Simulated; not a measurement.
# IrCs2F6, PBE with spin-orbit coupling: a self-consistent calculation at fixed positions

Program: an electronic-structure code (development build), plane waves with its own PAW datasets. The cell is strained, with displaced atoms. It was generated, and needn't be a real material.

## Input

Lengths are in Å, energies in eV and positions fractional. Keys for the starting density, mixing and convergence are left out.

```yaml
crystal:
  lattice:
    - [6.331226, 0.068322, 0.078283]
    - [-3.106444, 5.53286, -0.037299]
    - [0.062811, 0.001707, 5.007789]
  atoms:
    - { symbol: Ir, position: [0.974447, 0.988003, 0.484066] }
    - { symbol: Cs, position: [0.659442, 0.332386, 0.173311] }
    - { symbol: Cs, position: [0.32495, 0.666662, 0.783763] }
    - { symbol: F, position: [0.167594, 0.309088, 0.264078] }
    - { symbol: F, position: [0.708952, 0.870888, 0.267214] }
    - { symbol: F, position: [0.155494, 0.856325, 0.299723] }
    - { symbol: F, position: [0.296516, 0.1433, 0.698252] }
    - { symbol: F, position: [0.847437, 0.702176, 0.694595] }
    - { symbol: F, position: [0.863134, 0.14442, 0.707817] }
kpoints:
  mp_grid: { grid: [3, 3, 4], shift: [0.5, 0.5, 0.0] }
magnetization:
  noncollinear: true
  spin_orbit: true
scf:
  occupations: { method: methfessel_paxton, width: 0.0458 }
hamiltonian:
  pseudopotentials: { kind: paw_fr }
  xc: pbe
basis:
  ecutwfc: 420
```

## Result

- Free energy: -28170.0694 eV per cell, -3130.0077 eV per atom (its zero depends on the PAW datasets)
- Energy extrapolated to zero smearing: -28170.0667 eV per cell
- Valence electrons: 77
- k-points at the start of the run: 19
- Spin: spinor wavefunctions, with every site's spin moment under 0.01 μB

Electrons near each atom are the smooth valence density's integral over a sphere (radii in Å: Ir 1.40, Cs 1.40, F 0.96). The spheres may overlap, only waves up to 11 Å⁻¹ are summed, and the values aren't ionic charges.

| Atom | Electrons |
|---|---|
| Ir 1 | 16.63 |
| Cs 2 | 6.69 |
| Cs 3 | 6.69 |
| F 4 | 6.65 |
| F 5 | 6.76 |
| F 6 | 6.72 |
| F 7 | 6.66 |
| F 8 | 6.73 |
| F 9 | 6.78 |

Long-wave Fourier components of the smooth valence density, as its integral over the cell times exp(-iG·r), in electrons:

| h k l | d, Å | Re | Im |
|---|---|---|---|
| 0 1 0 | 5.566 | 20.2 | 0.70 |
| 1 0 0 | 5.553 | 19.1 | 1.03 |
| 1 -1 0 | 5.452 | 19.8 | 1.13 |
| 0 0 1 | 5.007 | -18.7 | -1.40 |
| 1 0 1 | 3.760 | -16.1 | -0.92 |
| 1 -1 1 | 3.727 | -13.9 | -0.74 |
| 0 1 1 | 3.723 | -15.7 | -3.81 |
| 0 1 -1 | 3.722 | -15.7 | -1.09 |
| 1 0 -1 | 3.678 | -14.7 | -0.31 |
| 1 -1 -1 | 3.649 | -15.8 | 1.72 |
| 1 1 0 | 3.231 | 6.93 | 3.63 |
| 1 -2 0 | 3.172 | 7.03 | 1.49 |
| 2 -1 0 | 3.164 | 6.60 | 3.52 |
| 0 2 0 | 2.783 | -5.82 | 2.07 |

A later search on this cell and these settings reached a state 17 meV per atom lower, so the state above isn't the ground state.
